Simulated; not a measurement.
# Fe2Pt6S2IrNi2, PBE: a self-consistent calculation at fixed positions

Program: an electronic-structure code (development build), plane waves with its own PAW datasets. The cell is a stack of two films. It was generated, and needn't be a real material.

## Input

Lengths are in Å, energies in eV and positions fractional. Keys for the starting density, mixing and convergence are left out.

```yaml
crystal:
  lattice:
    - [3.79216, 0.010706, -0.027635]
    - [-0.010706, -3.778058, -0.006177]
    - [-0.110818, 0.024771, 15.170878]
  atoms:
    - { symbol: Fe, position: [0.354133, 0.824373, 0.052527] }
    - { symbol: Fe, position: [0.387811, 0.767515, 0.36234] }
    - { symbol: Pt, position: [0.382552, 0.3277, 0.221824] }
    - { symbol: Pt, position: [0.428658, 0.269622, 0.495546] }
    - { symbol: Pt, position: [0.876704, 0.251436, 0.104678] }
    - { symbol: Pt, position: [0.889224, 0.292172, 0.354216] }
    - { symbol: Pt, position: [0.868599, 0.743311, 0.219305] }
    - { symbol: Pt, position: [0.923328, 0.768352, 0.514045] }
    - { symbol: S, position: [0.247643, 0.394903, 0.66492] }
    - { symbol: S, position: [0.693027, 0.943559, 0.826717] }
    - { symbol: Ir, position: [0.214222, 0.459361, 0.92073] }
    - { symbol: Ni, position: [0.140731, 0.886272, 0.747324] }
    - { symbol: Ni, position: [0.807219, 0.441217, 0.749071] }
kpoints:
  mp_grid: { grid: [5, 5, 2], shift: [0.5, 0.0, 0.5] }
magnetization:
  spin_polarized: false
scf:
  occupations: { method: fermi_dirac, width: 0.016 }
  lower_state_search: "off"
hamiltonian:
  pseudopotentials: { kind: paw }
  xc: pbe
basis:
  ecutwfc: 420
```

## Result

- Free energy: -109510.3008 eV per cell, -8423.8693 eV per atom (its zero depends on the PAW datasets)
- Energy extrapolated to zero smearing: -109510.2869 eV per cell
- Valence electrons: 205
- k-points at the start of the run: 25
- Spin: not polarised

Electrons near each atom are the smooth valence density's integral over a sphere (radii in Å: Fe 1.40, Pt 1.40, S 1.32, Ir 1.40, Ni 1.38). The spheres may overlap, only waves up to 11 Å⁻¹ are summed, and the values aren't ionic charges.

| Atom | Electrons |
|---|---|
| Fe 1 | 15.31 |
| Fe 2 | 15.51 |
| Pt 3 | 17.25 |
| Pt 4 | 16.91 |
| Pt 5 | 17.05 |
| Pt 6 | 16.98 |
| Pt 7 | 17.26 |
| Pt 8 | 16.83 |
| S 9 | 5.44 |
| S 10 | 5.46 |
| Ir 11 | 15.45 |
| Ni 12 | 18.24 |
| Ni 13 | 18.25 |

Long-wave Fourier components of the smooth valence density, as its integral over the cell times exp(-iG·r), in electrons:

| h k l | d, Å | Re | Im |
|---|---|---|---|
| 0 0 1 | 15.170 | -6.86 | -21.8 |
| 0 0 2 | 7.585 | -19.8 | 3.66 |
| 0 0 3 | 5.056 | -15.0 | -29.2 |
| 0 0 4 | 3.792 | 34.5 | -2.66 |
| 1 0 0 | 3.792 | 17.0 | -9.24 |
| 0 1 0 | 3.778 | -16.7 | 0.70 |
| 1 0 -1 | 3.691 | -3.65 | -22.4 |
| 0 1 -1 | 3.669 | 4.65 | 0.41 |
| 1 0 1 | 3.666 | 7.56 | 4.57 |
| 0 1 1 | 3.663 | -8.41 | -1.87 |
| 1 0 -2 | 3.412 | -24.5 | -9.19 |
| 0 1 -2 | 3.386 | 8.88 | 7.74 |
| 0 1 2 | 3.377 | 4.72 | -7.97 |
| 1 0 2 | 3.372 | -8.21 | -20.5 |

This state isn't known to be the ground state.
